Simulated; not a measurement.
# Ba2CuBrO2, HSE06: a self-consistent calculation at fixed positions

Program: an electronic-structure code (development build), plane waves with its own PAW datasets. The cell is strained, with displaced atoms. It was generated, and needn't be a real material.

## Input

Lengths are in Å, energies in eV and positions fractional. Keys for the starting density, mixing and convergence are left out.

```yaml
crystal:
  lattice:
    - [4.302512, -0.016263, -0.043051]
    - [-2.16534, 3.749613, -0.019026]
    - [-2.254559, 1.148038, 9.974534]
  atoms:
    - { symbol: Ba, position: [0.720012, 0.250631, 0.231876] }
    - { symbol: Ba, position: [0.229733, 0.768202, 0.750937] }
    - { symbol: Cu, position: [0.490478, 0.49098, 0.500941] }
    - { symbol: Br, position: [0.9967, 0.973587, 0.997211] }
    - { symbol: O, position: [0.401074, 0.545576, 0.294267] }
    - { symbol: O, position: [0.558817, 0.393264, 0.676307] }
kpoints:
  mp_grid: { grid: [3, 3, 1], shift: [0, 0, 0] }
magnetization:
  spin_polarized: false
scf:
  occupations: { method: fermi_dirac }
hamiltonian:
  pseudopotentials: { kind: paw }
  xc: hse06
basis:
  ecutwfc: 420
```

## Result

The hybrid ran on the mesh above. Its free energy and density were then corrected to a 5×5×2 mesh, by adding the change that a PBE run showed between the two meshes.

- Free energy: -22459.5906 eV per cell, -3743.2651 eV per atom (its zero depends on the PAW datasets)
- Valence electrons: 58
- k-points at the start of the run: 5
- Spin: not polarised

Electrons near each atom are the smooth valence density's integral over a sphere (radii in Å: Ba 1.40, Cu 1.40, Br 1.40, O 0.95). The spheres may overlap, only waves up to 11 Å⁻¹ are summed, and the values aren't ionic charges.

| Atom | Electrons |
|---|---|
| Ba 1 | 7.41 |
| Ba 2 | 7.40 |
| Cu 3 | 18.89 |
| Br 4 | 6.14 |
| O 5 | 5.63 |
| O 6 | 5.73 |

Long-wave Fourier components of the smooth valence density, as its integral over the cell times exp(-iG·r), in electrons:

| h k l | d, Å | Re | Im |
|---|---|---|---|
| 0 0 1 | 9.963 | -15.2 | -0.17 |
| 0 0 2 | 4.982 | 1.31 | -2.91 |
| 0 1 0 | 3.722 | -20.4 | -2.02 |
| 1 -1 -1 | 3.716 | -22.6 | 0.68 |
| 1 0 0 | 3.676 | -21.1 | -2.06 |
| 1 0 -1 | 3.631 | 18.1 | 0.32 |
| 1 -1 0 | 3.624 | 16.2 | -2.87 |
| 0 1 1 | 3.610 | 17.6 | 3.69 |
| 0 1 -1 | 3.374 | 26.0 | 0.44 |
| 1 -1 -2 | 3.355 | 28.3 | 0.10 |
| 0 0 3 | 3.321 | -4.76 | 2.67 |
| 1 0 1 | 3.291 | 25.2 | 2.39 |
| 1 0 -2 | 3.197 | -9.20 | -1.35 |
| 1 -1 1 | 3.163 | -6.59 | -0.31 |

This state isn't known to be the ground state.
